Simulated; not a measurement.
# Ca2Au6O8, r2SCAN: a self-consistent calculation at fixed positions

Program: an electronic-structure code (development build), plane waves with its own PAW datasets. The cell is a known structure type with other elements put in, then strained and with its atoms displaced. It was generated, and needn't be a real material.

## Input

Lengths are in Å, energies in eV and positions fractional. Keys for the starting density, mixing and convergence are left out.

```yaml
crystal:
  lattice:
    - [6.007233, -0.014537, 0.01371]
    - [-0.014537, 6.043403, 0.010205]
    - [0.01371, 0.010205, 6.021868]
  atoms:
    - { symbol: Ca, position: [0.998224, 0.98285, 0.988469] }
    - { symbol: Ca, position: [0.506929, 0.506791, 0.479454] }
    - { symbol: Au, position: [0.225004, 0.99606, 0.50808] }
    - { symbol: Au, position: [0.486588, 0.747404, 0.999837] }
    - { symbol: Au, position: [0.747921, 0.997065, 0.492105] }
    - { symbol: Au, position: [0.466535, 0.253134, 0.000597] }
    - { symbol: Au, position: [0.999398, 0.494749, 0.78187] }
    - { symbol: Au, position: [0.994755, 0.516891, 0.257393] }
    - { symbol: O, position: [0.276043, 0.259083, 0.228273] }
    - { symbol: O, position: [0.216464, 0.719984, 0.749299] }
    - { symbol: O, position: [0.74976, 0.744346, 0.239938] }
    - { symbol: O, position: [0.768365, 0.24778, 0.74459] }
    - { symbol: O, position: [0.742413, 0.74249, 0.756673] }
    - { symbol: O, position: [0.755606, 0.244134, 0.264197] }
    - { symbol: O, position: [0.240234, 0.255267, 0.732692] }
    - { symbol: O, position: [0.255196, 0.778508, 0.255606] }
kpoints:
  mp_grid: { grid: [3, 3, 3], shift: [0.0, 0.0, 0.0] }
magnetization:
  spin_polarized: false
scf:
  occupations: { method: gaussian, width: 0.0777 }
  lower_state_search: "off"
hamiltonian:
  pseudopotentials: { kind: paw }
  xc: r2scan
basis:
  ecutwfc: 500
```

## Result

- Free energy: -87163.4306 eV per cell, -5447.7144 eV per atom (its zero depends on the PAW datasets)
- Energy extrapolated to zero smearing: -87163.4269 eV per cell
- Valence electrons: 182
- k-points at the start of the run: 14
- Spin: not polarised

Electrons near each atom are the smooth valence density's integral over a sphere (radii in Å: Ca 1.40, Au 1.40, O 0.95). The spheres may overlap, only waves up to 11 Å⁻¹ are summed, and the values aren't ionic charges.

| Atom | Electrons |
|---|---|
| Ca 1 | 8.39 |
| Ca 2 | 8.37 |
| Au 3 | 18.00 |
| Au 4 | 17.95 |
| Au 5 | 17.96 |
| Au 6 | 18.25 |
| Au 7 | 18.26 |
| Au 8 | 17.93 |
| O 9 | 5.76 |
| O 10 | 5.71 |
| O 11 | 5.67 |
| O 12 | 5.63 |
| O 13 | 5.62 |
| O 14 | 5.61 |
| O 15 | 5.67 |
| O 16 | 5.68 |

Long-wave Fourier components of the smooth valence density, as its integral over the cell times exp(-iG·r), in electrons:

| h k l | d, Å | Re | Im |
|---|---|---|---|
| 0 1 0 | 6.043 | -1.24 | 2.98 |
| 0 0 1 | 6.022 | 2.43 | -0.79 |
| 1 0 0 | 6.007 | 3.78 | -3.40 |
| 0 1 1 | 4.273 | -16.2 | 0.30 |
| 1 -1 0 | 4.271 | -10.7 | -1.90 |
| 1 0 1 | 4.263 | -13.1 | -0.83 |
| 0 1 -1 | 4.258 | -20.1 | 0.77 |
| 1 1 0 | 4.250 | -14.6 | 1.47 |
| 1 0 -1 | 4.243 | -16.8 | -8.54 |
| 1 -1 1 | 3.485 | -3.22 | -0.45 |
| 1 -1 -1 | 3.482 | 2.56 | -0.21 |
| 1 1 1 | 3.482 | -4.74 | 0.66 |
| 1 1 -1 | 3.463 | -8.18 | 1.22 |
| 0 2 0 | 3.022 | -0.42 | -0.33 |

This state isn't known to be the ground state.
